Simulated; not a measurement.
# CrO2H, PBE with spin-orbit coupling: a self-consistent calculation at fixed positions

Program: an electronic-structure code (development build), plane waves with its own PAW datasets. The cell matches entry 9012133 of the Crystallography Open Database, at 0.981 times its volume per atom.

## Input

Lengths are in Å, energies in eV and positions fractional. Keys for the starting density, mixing and convergence are left out.

```yaml
crystal:
  lattice:
    - [1.48275741, 0.85607508, 4.46399888]
    - [-1.48275741, 0.85607508, 4.46399888]
    - [0.0, -1.71214022, 4.46399888]
  atoms:
    - { symbol: Cr, position: [0.0, 0.0, 0.0], spin: 3, spin_axis: [0.0, -0.35811, 0.93368] }
    - { symbol: O, position: [0.6, 0.6, 0.6] }
    - { symbol: O, position: [0.4091, 0.4091, 0.4091] }
    - { symbol: H, position: [0.4868, 0.4868, 0.4868] }
kpoints:
  mp_grid: { grid: [7, 7, 7], shift: [0.0, 0.0, 0.0] }
magnetization:
  noncollinear: true
  spin_orbit: true
scf:
  occupations: { method: fermi_dirac }
hamiltonian:
  pseudopotentials: { kind: paw_fr }
  xc: pbe
basis:
  ecutwfc: 420
```

## Result

- Free energy: -4530.0358 eV per cell, -1132.5090 eV per atom (its zero depends on the PAW datasets)
- Energy extrapolated to zero smearing: -4530.0357 eV per cell
- Valence electrons: 27
- k-points at the start of the run: 175
- Spin: spinor wavefunctions
- Total spin moment of the cell: about (0.0, -1.1, 2.8) μB

Electrons near each atom are the smooth valence density's integral over a sphere (radii in Å: Cr 1.40, O 0.95, H 0.66). The spheres may overlap, only waves up to 11 Å⁻¹ are summed, and the values aren't ionic charges. The spin moments are the program's own, under a smooth weight round each atom that overlaps its neighbours', so an atom can show some of a neighbour's spin and they needn't add up to the total.

| Atom | Electrons | Spin moment (x, y, z), μB |
|---|---|---|
| Cr 1 | 14.38 | 0.00, -0.93, 2.43 |
| O 2 | 5.80 | 0.00, -0.17, 0.45 |
| O 3 | 5.92 | 0.00, -0.14, 0.37 |
| H 4 | 0.91 | 0.00, -0.03, 0.07 |

Long-wave Fourier components of the smooth valence density, as the integral over the cell of the density times exp(-iG·r), in electrons:

| h k l | d, Å | Re | Im |
|---|---|---|---|
| 1 1 1 | 4.464 | 13.0 | -0.36 |
| 0 0 1 | 2.522 | 1.30 | 0.16 |
| 1 0 0 | 2.522 | 1.30 | 0.16 |
| 0 1 0 | 2.522 | 1.30 | 0.16 |
| 1 1 0 | 2.398 | 11.0 | -0.10 |
| 1 0 1 | 2.398 | 11.0 | -0.10 |
| 0 1 1 | 2.398 | 11.0 | -0.10 |
| 2 2 2 | 2.232 | 1.55 | 1.23 |
| 1 1 2 | 2.038 | 2.54 | 0.67 |
| 2 1 1 | 2.038 | 2.54 | 0.67 |
| 1 2 1 | 2.038 | 2.54 | 0.67 |
| 2 2 1 | 1.854 | 11.2 | -0.92 |
| 2 1 2 | 1.854 | 11.2 | -0.92 |
| 1 2 2 | 1.854 | 11.2 | -0.92 |

This state isn't known to be the ground state.
